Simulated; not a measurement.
# AgCd4As3, a composed functional: a self-consistent calculation at fixed positions

Program: an electronic-structure code (development build), plane waves with its own PAW datasets. The cell is a known structure type with other elements put in, at an estimated volume. It was generated, and needn't be a real material.

## Input

Lengths are in Å, energies in eV and positions fractional. Keys for the starting density, mixing and convergence are left out.

```yaml
crystal:
  lattice:
    - [4.233365, 0.0, 0.0]
    - [-2.116682, 3.666204, 0.0]
    - [-2.116682, 1.222068, 11.649822]
  atoms:
    - { symbol: Ag, position: [0.5, 0.5, 0.5] }
    - { symbol: Cd, position: [0.08647, 0.91353, 0.25941] }
    - { symbol: Cd, position: [0.91353, 0.08647, 0.74059] }
    - { symbol: Cd, position: [0.30242, 0.69758, 0.90726] }
    - { symbol: Cd, position: [0.69758, 0.30242, 0.09274] }
    - { symbol: As, position: [0.231, 0.769, 0.693] }
    - { symbol: As, position: [0.769, 0.231, 0.307] }
    - { symbol: As, position: [0.0, 0.0, 0.0] }
kpoints:
  mp_grid: { grid: [3, 3, 1], shift: [0, 0, 0] }
magnetization:
  spin_polarized: false
scf:
  occupations: { method: fermi_dirac, width: 0.1056 }
hamiltonian:
  pseudopotentials: { kind: paw }
  xc:
    exchange: pbe
    correlation: pbe
    exx: { coeff: 0.367, omega: 0.243 }
basis:
  ecutwfc: 420
```

## Result

The hybrid ran on the mesh above. Its free energy and density were then corrected to a 5×5×2 mesh, by adding the change that a PBE run showed between the two meshes.

- Free energy: -55207.3585 eV per cell, -6900.9198 eV per atom (its zero depends on the PAW datasets)
- Valence electrons: 144
- k-points at the start of the run: 4
- Spin: not polarised

Electrons near each atom are the smooth valence density's integral over a sphere (radii in Å: Ag 1.40, Cd 1.40, As 1.40). The spheres may overlap, only waves up to 11 Å⁻¹ are summed, and the values aren't ionic charges.

| Atom | Electrons |
|---|---|
| Ag 1 | 17.73 |
| Cd 2 | 18.96 |
| Cd 3 | 18.96 |
| Cd 4 | 18.90 |
| Cd 5 | 18.90 |
| As 6 | 14.32 |
| As 7 | 14.32 |
| As 8 | 14.31 |

Long-wave Fourier components of the smooth valence density, as its integral over the cell times exp(-iG·r), in electrons:

| h k l | d, Å | Re | Im |
|---|---|---|---|
| 0 0 1 | 11.650 | 15.9 | 0.00 |
| 0 0 2 | 5.825 | -11.3 | 0.00 |
| 0 0 3 | 3.883 | 17.6 | 0.00 |
| 0 1 0 | 3.646 | 15.8 | 0.00 |
| 1 -1 -1 | 3.646 | 15.8 | 0.00 |
| 1 0 0 | 3.646 | 15.8 | 0.00 |
| 1 0 -1 | 3.588 | -6.16 | 0.00 |
| 0 1 1 | 3.588 | -6.16 | 0.00 |
| 1 -1 0 | 3.588 | -6.14 | 0.00 |
| 1 -1 -2 | 3.381 | 34.8 | 0.00 |
| 0 1 -1 | 3.381 | 34.8 | 0.00 |
| 1 0 1 | 3.381 | 34.8 | 0.00 |
| 1 0 -2 | 3.247 | -44.8 | 0.00 |
| 1 -1 1 | 3.247 | -44.8 | 0.00 |

This state isn't known to be the ground state.
